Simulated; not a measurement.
# SrAs4Ru6, PBE: a self-consistent calculation at fixed positions

Program: an electronic-structure code (development build), plane waves with its own PAW datasets. The cell is a known structure type with other elements put in, then strained and with its atoms displaced. It was generated, and needn't be a real material.

## Input

Lengths are in Å, energies in eV and positions fractional. Keys for the starting density, mixing and convergence are left out.

```yaml
crystal:
  lattice:
    - [7.230285, 0.014152, 0.025582]
    - [-3.602886, 6.268668, -0.032822]
    - [0.013557, -0.012257, 3.881745]
  atoms:
    - { symbol: Sr, position: [0.992843, 0.004038, 0.956913] }
    - { symbol: As, position: [0.812837, 0.193141, 0.489422] }
    - { symbol: As, position: [0.386561, 0.215678, 0.49096] }
    - { symbol: As, position: [0.813697, 0.639923, 0.503273] }
    - { symbol: Ru, position: [0.544516, 0.450812, 0.987968] }
    - { symbol: Ru, position: [0.942736, 0.479477, 0.058826] }
    - { symbol: Ru, position: [0.542613, 0.050638, 0.976831] }
    - { symbol: As, position: [0.341689, 0.666182, 0.009898] }
    - { symbol: Ru, position: [0.208135, 0.802654, 0.485587] }
    - { symbol: Ru, position: [0.598128, 0.780827, 0.46983] }
    - { symbol: Ru, position: [0.211997, 0.400199, 0.508661] }
kpoints:
  mp_grid: { grid: [3, 3, 5], shift: [0.5, 0.5, 0.5] }
magnetization:
  spin_polarized: false
scf:
  occupations: { method: fermi_dirac }
  lower_state_search: "off"
hamiltonian:
  pseudopotentials: { kind: paw }
  xc: pbe
basis:
  ecutwfc: 420
```

## Result

- Free energy: -58243.0839 eV per cell, -5294.8258 eV per atom (its zero depends on the PAW datasets)
- Energy extrapolated to zero smearing: -58242.9504 eV per cell
- Valence electrons: 166
- k-points at the start of the run: 23
- Spin: not polarised

Electrons near each atom are the smooth valence density's integral over a sphere (radii in Å: Sr 1.40, As 1.40, Ru 1.40). The spheres may overlap, only waves up to 11 Å⁻¹ are summed, and the values aren't ionic charges.

| Atom | Electrons |
|---|---|
| Sr 1 | 8.25 |
| As 2 | 14.40 |
| As 3 | 14.61 |
| As 4 | 14.64 |
| Ru 5 | 15.31 |
| Ru 6 | 15.21 |
| Ru 7 | 15.18 |
| As 8 | 14.76 |
| Ru 9 | 15.25 |
| Ru 10 | 15.47 |
| Ru 11 | 15.45 |

Long-wave Fourier components of the smooth valence density, as its integral over the cell times exp(-iG·r), in electrons:

| h k l | d, Å | Re | Im |
|---|---|---|---|
| 1 0 0 | 6.276 | -17.5 | -1.48 |
| 0 1 0 | 6.276 | -17.8 | 4.43 |
| 1 -1 0 | 6.254 | -11.8 | 4.26 |
| 0 0 1 | 3.882 | -18.0 | -4.58 |
| 1 1 0 | 3.627 | -5.18 | 2.68 |
| 2 -1 0 | 3.615 | -5.45 | -0.44 |
| 1 -2 0 | 3.615 | -7.26 | 4.57 |
| 1 -1 1 | 3.312 | -11.8 | 4.61 |
| 0 1 -1 | 3.311 | -8.88 | -4.89 |
| 1 0 1 | 3.305 | -7.78 | -0.24 |
| 1 0 -1 | 3.297 | -9.67 | 4.32 |
| 0 1 1 | 3.292 | -3.61 | 4.22 |
| 1 -1 -1 | 3.284 | -13.8 | -5.47 |
| 2 0 0 | 3.138 | -1.94 | 11.7 |

This state isn't known to be the ground state.
